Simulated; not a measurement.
# Bi3Eu, a composed functional +U: a self-consistent calculation at fixed positions

Program: an electronic-structure code (development build), plane waves with its own PAW datasets. The cell is a known structure type with other elements put in, then strained and with its atoms displaced. It was generated, and needn't be a real material.

## Input

Lengths are in Å, energies in eV and positions fractional. Keys for the starting density, mixing and convergence are left out.

```yaml
crystal:
  lattice:
    - [4.887826, 0.009417, 0.152486]
    - [0.009417, 4.911882, -0.05815]
    - [0.152486, -0.05815, 4.843185]
  atoms:
    - { symbol: Bi, position: [0.007764, 0.506946, 0.483432] }
    - { symbol: Bi, position: [0.483829, 0.995074, 0.501317] }
    - { symbol: Bi, position: [0.511736, 0.4925, 0.993558] }
    - { symbol: Eu, position: [0.003798, 0.005917, 0.001932] }
kpoints:
  mp_grid: { grid: [4, 4, 4], shift: [0.0, 0.5, 0.5] }
magnetization:
  spin_polarized: false
scf:
  occupations: { method: fermi_dirac, width: 0.0288 }
hamiltonian:
  pseudopotentials: { kind: paw }
  xc: { exchange: b88, correlation: vwn5 }
  hubbard:
    projectors: atomic
    sites: [{ species: Eu, l: f, u: 5.11, j: 0.62 }]
basis:
  ecutwfc: 420
```

## Result

- Free energy: -46483.4759 eV per cell, -11620.8690 eV per atom (its zero depends on the PAW datasets)
- Energy extrapolated to zero smearing: -46483.4693 eV per cell
- Valence electrons: 62
- k-points at the start of the run: 32
- Spin: not polarised

Electrons near each atom are the smooth valence density's integral over a sphere (radii in Å: Bi 1.40, Eu 1.40). The spheres may overlap, only waves up to 11 Å⁻¹ are summed, and the values aren't ionic charges.

| Atom | Electrons |
|---|---|
| Bi 1 | 12.94 |
| Bi 2 | 12.94 |
| Bi 3 | 12.93 |
| Eu 4 | 14.73 |

Eigenvalues of the Hubbard occupation matrices (for one spin):

- Eu 4 4f: 0.00 0.01 0.01 0.23 1.00 1.00 1.00

Long-wave Fourier components of the smooth valence density, as its integral over the cell times exp(-iG·r), in electrons:

| h k l | d, Å | Re | Im |
|---|---|---|---|
| 0 1 0 | 4.911 | 1.70 | -0.18 |
| 1 0 0 | 4.881 | 1.77 | -1.20 |
| 0 0 1 | 4.835 | 1.73 | -0.80 |
| 1 0 1 | 3.548 | 1.60 | 0.25 |
| 0 1 -1 | 3.487 | 1.49 | -2.04 |
| 1 1 0 | 3.470 | 1.67 | -1.28 |
| 1 -1 0 | 3.453 | 1.53 | -1.55 |
| 0 1 1 | 3.405 | 1.56 | -0.98 |
| 1 0 -1 | 3.332 | 1.63 | 3.19 |
| 1 -1 1 | 2.895 | 32.1 | 0.62 |
| 1 1 1 | 2.857 | 31.6 | 0.44 |
| 1 1 -1 | 2.783 | 30.5 | -1.33 |
| 1 -1 -1 | 2.732 | 29.9 | -1.13 |
| 0 2 0 | 2.455 | 26.1 | -0.16 |

This state isn't known to be the ground state.
